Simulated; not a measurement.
# P4Se4Br4, PBE: a self-consistent calculation at fixed positions

Program: an electronic-structure code (development build), plane waves with its own PAW datasets. The cell is a known structure type with other elements put in, then strained and with its atoms displaced. It was generated, and needn't be a real material.

## Input

Lengths are in Å, energies in eV and positions fractional. Keys for the starting density, mixing and convergence are left out.

```yaml
crystal:
  lattice:
    - [7.707617, 0.01431, -0.006397]
    - [0.00679, 3.720409, 0.009896]
    - [-0.007657, 0.024966, 9.177391]
  atoms:
    - { symbol: P, position: [0.12519, 0.20573, 0.124973] }
    - { symbol: P, position: [0.400635, 0.70368, 0.6454] }
    - { symbol: P, position: [0.610802, 0.291049, 0.402091] }
    - { symbol: P, position: [0.877766, 0.704972, 0.863768] }
    - { symbol: Se, position: [0.832233, 0.238899, 0.049348] }
    - { symbol: Se, position: [0.664491, 0.801918, 0.538573] }
    - { symbol: Se, position: [0.343155, 0.272904, 0.468312] }
    - { symbol: Se, position: [0.169513, 0.72833, 0.965747] }
    - { symbol: Br, position: [0.534553, 0.255924, 0.812012] }
    - { symbol: Br, position: [0.013839, 0.753207, 0.345081] }
    - { symbol: Br, position: [0.02841, 0.222834, 0.69601] }
    - { symbol: Br, position: [0.493148, 0.714854, 0.182866] }
kpoints:
  mp_grid: { grid: [3, 5, 2], shift: [0.5, 0.5, 0.5] }
magnetization:
  spin_polarized: false
scf:
  occupations: { method: fermi_dirac }
  lower_state_search: "off"
hamiltonian:
  pseudopotentials: { kind: paw }
  xc: pbe
basis:
  ecutwfc: 420
```

## Result

- Free energy: -36031.2639 eV per cell, -3002.6053 eV per atom (its zero depends on the PAW datasets)
- Energy extrapolated to zero smearing: -36031.2608 eV per cell
- Valence electrons: 112
- k-points at the start of the run: 15
- Spin: not polarised

Electrons near each atom are the smooth valence density's integral over a sphere (radii in Å: P 1.39, Se 1.40, Br 1.40). The spheres may overlap, only waves up to 11 Å⁻¹ are summed, and the values aren't ionic charges.

| Atom | Electrons |
|---|---|
| P 1 | 4.38 |
| P 2 | 4.49 |
| P 3 | 4.80 |
| P 4 | 4.26 |
| Se 5 | 14.99 |
| Se 6 | 15.31 |
| Se 7 | 15.23 |
| Se 8 | 15.08 |
| Br 9 | 6.08 |
| Br 10 | 6.01 |
| Br 11 | 6.05 |
| Br 12 | 6.02 |

Long-wave Fourier components of the smooth valence density, as its integral over the cell times exp(-iG·r), in electrons:

| h k l | d, Å | Re | Im |
|---|---|---|---|
| 0 0 1 | 9.177 | -1.30 | 1.12 |
| 1 0 0 | 7.708 | -1.86 | -0.09 |
| 1 0 -1 | 5.907 | 26.9 | 0.35 |
| 1 0 1 | 5.897 | 26.3 | -1.22 |
| 0 0 2 | 4.589 | 34.3 | -2.07 |
| 1 0 -2 | 3.946 | -13.3 | -1.39 |
| 1 0 2 | 3.940 | 11.4 | 0.76 |
| 2 0 0 | 3.854 | -6.66 | -2.86 |
| 0 1 0 | 3.720 | -0.23 | -0.63 |
| 2 0 -1 | 3.555 | -9.08 | -0.38 |
| 2 0 1 | 3.551 | 2.91 | 0.41 |
| 0 1 1 | 3.454 | -6.82 | 1.14 |
| 0 1 -1 | 3.441 | 1.74 | -0.39 |
| 1 1 0 | 3.355 | 2.41 | 6.34 |

This state isn't known to be the ground state.
